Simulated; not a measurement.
# Ag5Ba2LaS6, a composed functional: a self-consistent calculation at fixed positions

Program: an electronic-structure code (development build), plane waves with its own PAW datasets. The cell is a slab in vacuum. It was generated, and needn't be a real material.

## Input

Lengths are in Å, energies in eV and positions fractional. Keys for the starting density, mixing and convergence are left out.

```yaml
crystal:
  lattice:
    - [4.205425, 0.0, 0.0]
    - [-2.162729, 7.15282, 0.0]
    - [0.0, 0.0, 26.07193626]
  atoms:
    - { symbol: Ag, position: [0.255591, 0.117225, 0.67345167] }
    - { symbol: Ag, position: [0.068565, 0.979754, 0.47071057] }
    - { symbol: Ag, position: [0.0364, 0.022645, 0.36980269] }
    - { symbol: Ba, position: [0.369404, 0.508383, 0.48885464] }
    - { symbol: Ba, position: [0.00179, 0.56272, 0.66326266] }
    - { symbol: La, position: [0.703022, 0.030526, 0.5793852] }
    - { symbol: S, position: [0.195093, 0.299549, 0.32602105] }
    - { symbol: S, position: [0.902596, 0.700923, 0.40818668] }
    - { symbol: S, position: [0.275821, 0.303108, 0.60134729] }
    - { symbol: S, position: [0.02334, 0.803467, 0.54955298] }
    - { symbol: Ag, position: [0.335059, 0.694917, 0.34955539] }
    - { symbol: Ag, position: [0.701109, 0.321847, 0.37799777] }
    - { symbol: S, position: [0.584978, 0.918426, 0.67397895] }
    - { symbol: S, position: [0.73823, 0.222616, 0.47405595] }
kpoints:
  mp_grid: { grid: [5, 3, 1], shift: [0.5, 0.5, 0.0] }
magnetization:
  spin_polarized: false
scf:
  occupations: { method: fermi_dirac, width: 0.0201 }
  lower_state_search: "off"
hamiltonian:
  pseudopotentials: { kind: paw }
  xc: { exchange: { rpw86: 0.52, pbe: 0.48 }, correlation: pbe }
efield:
  axis: 3
  dipole_correction: true
basis:
  ecutwfc: 420
```

## Result

- Free energy: -61777.0966 eV per cell, -4412.6498 eV per atom (its zero depends on the PAW datasets)
- Energy extrapolated to zero smearing: -61777.0912 eV per cell
- Valence electrons: 162
- k-points at the start of the run: 8
- Spin: not polarised

Electrons near each atom are the smooth valence density's integral over a sphere (radii in Å: Ag 1.40, Ba 1.40, La 1.40, S 1.32). The spheres may overlap, only waves up to 11 Å⁻¹ are summed, and the values aren't ionic charges.

| Atom | Electrons |
|---|---|
| Ag 1 | 18.22 |
| Ag 2 | 18.13 |
| Ag 3 | 18.15 |
| Ba 4 | 7.38 |
| Ba 5 | 7.33 |
| La 6 | 8.35 |
| S 7 | 5.32 |
| S 8 | 5.39 |
| S 9 | 5.48 |
| S 10 | 5.48 |
| Ag 11 | 17.93 |
| Ag 12 | 18.05 |
| S 13 | 5.48 |
| S 14 | 5.36 |

Long-wave Fourier components of the smooth valence density, as its integral over the cell times exp(-iG·r), in electrons:

| h k l | d, Å | Re | Im |
|---|---|---|---|
| 0 0 1 | 26.072 | -116 | -14.9 |
| 0 0 2 | 13.036 | 18.4 | 28.7 |
| 0 0 3 | 8.691 | 50.3 | -32.0 |
| 0 1 0 | 7.153 | 30.1 | -12.3 |
| 0 1 1 | 6.898 | -16.9 | 17.6 |
| 0 1 -1 | 6.898 | -29.2 | -2.67 |
| 0 0 4 | 6.518 | -47.2 | 16.3 |
| 0 1 2 | 6.271 | 3.40 | -5.21 |
| 0 1 -2 | 6.271 | 13.6 | 10.1 |
| 0 1 3 | 5.523 | -2.08 | -13.8 |
| 0 1 -3 | 5.523 | 3.81 | -3.85 |
| 0 0 5 | 5.214 | -2.25 | 10.9 |
| 0 1 4 | 4.818 | 10.4 | 21.9 |
| 0 1 -4 | 4.818 | -10.1 | -5.25 |

This state isn't known to be the ground state.
